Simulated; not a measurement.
# Sn2Ti2Pt2, PBE with spin-orbit coupling: a self-consistent calculation at fixed positions

Program: an electronic-structure code (development build), plane waves with its own PAW datasets. The cell is strained, with displaced atoms. It was generated, and needn't be a real material.

## Input

Lengths are in Å, energies in eV and positions fractional. Keys for the starting density, mixing and convergence are left out.

```yaml
crystal:
  lattice:
    - [-6.295189, 3.026564, 3.12745]
    - [3.179265, 0.017316, 3.173475]
    - [3.192056, 3.110963, 0.004525]
  atoms:
    - { symbol: Sn, position: [0.240939, 0.726272, 0.733534] }
    - { symbol: Sn, position: [0.758153, 0.261313, 0.229873] }
    - { symbol: Ti, position: [0.999012, 0.998007, 0.996601], spin: 1, spin_axis: [0.71614, 0.69795, 0.00102] }
    - { symbol: Ti, position: [0.485999, 0.507466, 0.503423], spin: 1, spin_axis: [0.71614, 0.69795, 0.00102] }
    - { symbol: Pt, position: [0.117146, 0.355899, 0.354724] }
    - { symbol: Pt, position: [0.622596, 0.868268, 0.839814] }
kpoints:
  mp_grid: { grid: [3, 5, 5], shift: [0.5, 0.0, 0.5] }
magnetization:
  noncollinear: true
  spin_orbit: true
scf:
  occupations: { method: gaussian, width: 0.2546 }
hamiltonian:
  pseudopotentials: { kind: paw_fr }
  xc: pbe
basis:
  ecutwfc: 420
```

## Result

- Free energy: -42171.9992 eV per cell, -7028.6665 eV per atom (its zero depends on the PAW datasets)
- Energy extrapolated to zero smearing: -42171.9977 eV per cell
- Valence electrons: 88
- k-points at the start of the run: 75
- Spin: spinor wavefunctions, with every site's spin moment under 0.01 μB

Electrons near each atom are the smooth valence density's integral over a sphere (radii in Å: Sn 1.40, Ti 1.40, Pt 1.40). The spheres may overlap, only waves up to 11 Å⁻¹ are summed, and the values aren't ionic charges.

| Atom | Electrons |
|---|---|
| Sn 1 | 12.43 |
| Sn 2 | 12.43 |
| Ti 3 | 10.81 |
| Ti 4 | 10.77 |
| Pt 5 | 17.25 |
| Pt 6 | 17.15 |

Long-wave Fourier components of the smooth valence density, as the integral over the cell of the density times exp(-iG·r), in electrons:

| h k l | d, Å | Re | Im |
|---|---|---|---|
| 1 0 0 | 7.173 | 1.77 | -0.45 |
| 1 -1 -1 | 3.833 | 1.33 | -2.27 |
| 0 1 0 | 3.812 | -1.34 | -0.23 |
| 0 0 1 | 3.757 | -0.77 | 1.09 |
| 0 1 1 | 3.645 | -8.49 | 21.3 |
| 1 0 -1 | 3.639 | 1.41 | 27.9 |
| 1 -1 0 | 3.618 | -1.08 | 26.9 |
| 2 0 0 | 3.587 | -0.68 | -23.5 |
| 2 -1 -1 | 3.166 | 9.38 | 3.51 |
| 1 1 0 | 3.161 | 9.30 | -1.42 |
| 1 0 1 | 3.085 | 9.56 | -1.92 |
| 2 0 -1 | 2.898 | -2.80 | 0.09 |
| 1 1 1 | 2.871 | -2.48 | -0.11 |
| 2 -1 0 | 2.853 | 0.29 | -1.59 |

This state isn't known to be the ground state.
